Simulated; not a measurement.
# Li2S2Rb2, r2SCAN: a self-consistent calculation at fixed positions

Program: an electronic-structure code (development build), plane waves with its own PAW datasets. The cell is disordered. It was generated, and needn't be a real material.

## Input

Lengths are in Å, energies in eV and positions fractional. Keys for the starting density, mixing and convergence are left out.

```yaml
crystal:
  lattice:
    - [4.920257, -0.079161, -0.055591]
    - [0.801606, 5.488652, -0.516898]
    - [0.249002, 0.385962, 5.643975]
  atoms:
    - { symbol: Li, position: [0.810724, 0.232948, 0.134417] }
    - { symbol: Li, position: [0.161625, 0.543009, 0.225524] }
    - { symbol: S, position: [0.795487, 0.203073, 0.665213] }
    - { symbol: S, position: [0.343269, 0.31119, 0.870145] }
    - { symbol: Rb, position: [0.706918, 0.72967, 0.883802] }
    - { symbol: Rb, position: [0.329897, 0.028982, 0.407667] }
kpoints:
  mp_grid: { grid: [4, 3, 3], shift: [0.0, 0.5, 0.0] }
magnetization:
  spin_polarized: false
scf:
  occupations: { method: fermi_dirac }
  lower_state_search: "off"
hamiltonian:
  pseudopotentials: { kind: paw }
  xc: r2scan
basis:
  ecutwfc: 500
```

## Result

- Free energy: -8779.5046 eV per cell, -1463.2508 eV per atom (its zero depends on the PAW datasets)
- Energy extrapolated to zero smearing: -8779.4694 eV per cell
- Valence electrons: 36
- k-points at the start of the run: 19
- Spin: not polarised

Electrons near each atom are the smooth valence density's integral over a sphere (radii in Å: Li 1.40, S 1.32, Rb 1.40). The spheres may overlap, only waves up to 11 Å⁻¹ are summed, and the values aren't ionic charges.

| Atom | Electrons |
|---|---|
| Li 1 | 2.50 |
| Li 2 | 2.54 |
| S 3 | 5.29 |
| S 4 | 5.25 |
| Rb 5 | 7.53 |
| Rb 6 | 7.55 |

Long-wave Fourier components of the smooth valence density, as the integral over the cell of the density times exp(-iG·r), in electrons:

| h k l | d, Å | Re | Im |
|---|---|---|---|
| 0 0 1 | 5.658 | 2.24 | 4.56 |
| 0 1 0 | 5.523 | 3.35 | -5.53 |
| 1 0 0 | 4.877 | -3.84 | 1.44 |
| 0 1 -1 | 3.999 | -7.52 | 4.79 |
| 1 1 0 | 3.917 | -5.56 | -1.82 |
| 0 1 1 | 3.907 | -6.40 | 1.35 |
| 1 0 1 | 3.759 | -7.25 | 2.87 |
| 1 0 -1 | 3.633 | 6.59 | 6.13 |
| 1 -1 0 | 3.441 | 0.67 | -0.52 |
| 1 1 1 | 3.237 | -3.61 | 2.66 |
| 1 1 -1 | 3.204 | -1.14 | 3.82 |
| 1 -1 1 | 2.992 | 4.11 | 9.36 |
| 1 -1 -1 | 2.891 | 7.08 | -2.44 |
| 0 0 2 | 2.829 | -1.00 | 5.34 |

This state isn't known to be the ground state.
